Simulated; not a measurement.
# Si2Ga2, r2SCAN: a self-consistent calculation at fixed positions

Program: an electronic-structure code (development build), plane waves with its own PAW datasets. The cell is a known structure type with other elements put in, at an estimated volume. It was generated, and needn't be a real material.

## Input

Lengths are in Å, energies in eV and positions fractional. Keys for the starting density, mixing and convergence are left out.

```yaml
crystal:
  lattice:
    - [1.739422, 3.012762, 0.0]
    - [-1.739422, 3.012762, 0.0]
    - [0.0, 0.0, 5.709103]
  atoms:
    - { symbol: Si, position: [0.66667, 0.66666, 0.0] }
    - { symbol: Si, position: [0.33334, 0.33333, 0.5] }
    - { symbol: Ga, position: [0.66667, 0.66666, 0.375] }
    - { symbol: Ga, position: [0.33334, 0.33333, 0.875] }
kpoints:
  mp_grid: { grid: [6, 6, 3], shift: [0.0, 0.0, 0.0] }
magnetization:
  spin_polarized: false
scf:
  occupations: { method: fermi_dirac }
  lower_state_search: "off"
hamiltonian:
  pseudopotentials: { kind: paw }
  xc: r2scan
basis:
  ecutwfc: 500
```

## Result

- Free energy: -8853.5743 eV per cell, -2213.3936 eV per atom (its zero depends on the PAW datasets)
- Energy extrapolated to zero smearing: -8853.5258 eV per cell
- Valence electrons: 34
- k-points at the start of the run: 14
- Spin: not polarised

Electrons near each atom are the smooth valence density's integral over a sphere (radii in Å: Si 1.40, Ga 1.40). The spheres may overlap, only waves up to 11 Å⁻¹ are summed, and the values aren't ionic charges.

| Atom | Electrons |
|---|---|
| Si 1 | 4.24 |
| Si 2 | 4.24 |
| Ga 3 | 13.12 |
| Ga 4 | 13.12 |

Long-wave Fourier components of the smooth valence density, as its integral over the cell times exp(-iG·r), in electrons:

| h k l | d, Å | Re | Im |
|---|---|---|---|
| 0 1 0 | 3.013 | -10.3 | 0.00 |
| 1 0 0 | 3.013 | -10.3 | 0.00 |
| 1 1 0 | 3.013 | -10.3 | 0.00 |
| 0 0 2 | 2.855 | 1.91 | 17.8 |
| 0 1 1 | 2.664 | 10.4 | -9.12 |
| 0 1 -1 | 2.664 | -10.4 | -9.12 |
| 1 0 1 | 2.664 | 10.4 | -9.12 |
| 1 0 -1 | 2.664 | -10.4 | -9.12 |
| 1 1 1 | 2.664 | -10.4 | 9.12 |
| 1 1 -1 | 2.664 | 10.4 | 9.12 |
| 0 1 2 | 2.072 | -0.12 | -7.08 |
| 0 1 -2 | 2.072 | -0.12 | 7.08 |
| 1 0 2 | 2.072 | -0.12 | -7.08 |
| 1 0 -2 | 2.072 | -0.12 | 7.08 |

This state isn't known to be the ground state.
